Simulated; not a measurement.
# Tm4, PBE: a self-consistent calculation at fixed positions

Program: an electronic-structure code (development build), plane waves with its own PAW datasets. The cell is disordered. It was generated, and needn't be a real material.

## Input

Lengths are in Å, energies in eV and positions fractional. Keys for the starting density, mixing and convergence are left out.

```yaml
crystal:
  lattice:
    - [5.443675, -0.488278, 0.582458]
    - [-0.310425, 4.900588, 0.200041]
    - [-0.127632, 0.757069, 4.942206]
  atoms:
    - { symbol: Tm, position: [0.120666, 0.922709, 0.612544] }
    - { symbol: Tm, position: [0.601056, 0.903562, 0.969819] }
    - { symbol: Tm, position: [0.060097, 0.492741, 0.196587] }
    - { symbol: Tm, position: [0.540487, 0.473594, 0.553862] }
kpoints:
  mp_grid: { grid: [4, 4, 4], shift: [0.0, 0.0, 0.5] }
magnetization:
  spin_polarized: false
scf:
  occupations: { method: fermi_dirac }
  lower_state_search: "off"
hamiltonian:
  pseudopotentials: { kind: paw }
  xc: pbe
basis:
  ecutwfc: 420
```

## Result

- Free energy: -51644.1106 eV per cell, -12911.0277 eV per atom (its zero depends on the PAW datasets)
- Energy extrapolated to zero smearing: -51643.4205 eV per cell
- Valence electrons: 92
- k-points at the start of the run: 32
- Spin: not polarised

Electrons near each atom are the smooth valence density's integral over a sphere (radii in Å: Tm 1.40). The spheres may overlap, only waves up to 11 Å⁻¹ are summed, and the values aren't ionic charges.

| Atom | Electrons |
|---|---|
| Tm 1 | 20.97 |
| Tm 2 | 20.94 |
| Tm 3 | 20.94 |
| Tm 4 | 20.97 |

Long-wave Fourier components of the smooth valence density, as its integral over the cell times exp(-iG·r), in electrons:

| h k l | d, Å | Re | Im |
|---|---|---|---|
| 1 0 0 | 5.411 | -2.36 | -4.25 |
| 0 0 1 | 4.885 | -7.62 | 4.39 |
| 0 1 0 | 4.758 | -5.38 | 15.9 |
| 1 -1 0 | 3.902 | -0.04 | 0.05 |
| 0 1 1 | 3.823 | 5.99 | 30.0 |
| 1 0 1 | 3.815 | -3.90 | -2.35 |
| 1 0 -1 | 3.462 | -0.45 | 27.5 |
| 1 1 0 | 3.315 | 0.20 | -0.04 |
| 1 -1 -1 | 3.206 | -43.8 | 14.0 |
| 0 1 -1 | 3.105 | 18.1 | -16.0 |
| 1 1 1 | 3.044 | -38.9 | 33.0 |
| 1 -1 1 | 2.913 | -11.8 | 53.7 |
| 2 0 0 | 2.706 | 28.9 | -46.3 |
| 2 -1 0 | 2.536 | -31.2 | -7.38 |

This state isn't known to be the ground state.
